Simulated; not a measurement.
# Sr2MoFeO6, PBE: a self-consistent calculation at fixed positions

Program: an electronic-structure code (development build), plane waves with its own PAW datasets. The cell is strained, with displaced atoms. It was generated, and needn't be a real material.

## Input

Lengths are in Å, energies in eV and positions fractional. Keys for the starting density, mixing and convergence are left out.

```yaml
crystal:
  lattice:
    - [-0.080138, 5.548471, 0.000113]
    - [5.48467, -0.080138, 0.048835]
    - [2.667619, 2.734086, -3.899815]
  atoms:
    - { symbol: Sr, position: [0.743958, 0.260371, 0.493384] }
    - { symbol: Sr, position: [0.269678, 0.765792, 0.493027] }
    - { symbol: Mo, position: [0.472417, 0.501755, 0.01265] }
    - { symbol: Fe, position: [0.001875, 0.996316, 0.001007] }
    - { symbol: O, position: [0.243641, 0.244293, 0.509063] }
    - { symbol: O, position: [0.750806, 0.78998, 0.469462] }
    - { symbol: O, position: [0.254884, 0.259148, 0.993159] }
    - { symbol: O, position: [0.247005, 0.762617, 0.989553] }
    - { symbol: O, position: [0.752447, 0.739764, 0.031012] }
    - { symbol: O, position: [0.751009, 0.242316, 0.015131] }
kpoints:
  mp_grid: { grid: [4, 4, 5], shift: [0.5, 0.0, 0.5] }
magnetization:
  spin_polarized: false
scf:
  occupations: { method: fermi_dirac, width: 0.0831 }
  lower_state_search: "off"
hamiltonian:
  pseudopotentials: { kind: paw }
  xc: pbe
basis:
  ecutwfc: 420
```

## Result

- Free energy: -19936.5284 eV per cell, -1993.6528 eV per atom (its zero depends on the PAW datasets)
- Energy extrapolated to zero smearing: -19936.5083 eV per cell
- Valence electrons: 86
- k-points at the start of the run: 40
- Spin: not polarised

Electrons near each atom are the smooth valence density's integral over a sphere (radii in Å: Sr 1.40, Mo 1.40, Fe 1.40, O 0.95). The spheres may overlap, only waves up to 11 Å⁻¹ are summed, and the values aren't ionic charges.

| Atom | Electrons |
|---|---|
| Sr 1 | 8.07 |
| Sr 2 | 8.07 |
| Mo 3 | 13.33 |
| Fe 4 | 17.10 |
| O 5 | 5.73 |
| O 6 | 5.70 |
| O 7 | 5.77 |
| O 8 | 5.75 |
| O 9 | 5.72 |
| O 10 | 5.67 |

Long-wave Fourier components of the smooth valence density, as the integral over the cell of the density times exp(-iG·r), in electrons:

| h k l | d, Å | Re | Im |
|---|---|---|---|
| 0 1 0 | 4.532 | 4.96 | 0.24 |
| 1 0 0 | 4.530 | 2.53 | -1.73 |
| 1 0 1 | 4.529 | 7.57 | -1.15 |
| 0 1 1 | 4.457 | 3.25 | 1.08 |
| 1 -1 0 | 3.957 | 20.1 | 1.59 |
| 0 0 1 | 3.924 | 20.2 | -2.98 |
| 1 1 1 | 3.844 | 20.4 | 2.31 |
| 1 -1 1 | 2.804 | 18.0 | -1.55 |
| 2 0 1 | 2.773 | 17.3 | 3.10 |
| 1 -1 -1 | 2.769 | 17.3 | 1.09 |
| 1 1 0 | 2.763 | 17.5 | 1.07 |
| 0 2 1 | 2.741 | 17.1 | -1.52 |
| 1 1 2 | 2.728 | 17.5 | 0.42 |
| 2 -1 1 | 2.391 | 4.84 | -2.03 |

This state isn't known to be the ground state. Spin polarisation was switched off, and a magnetic state may lie much lower.
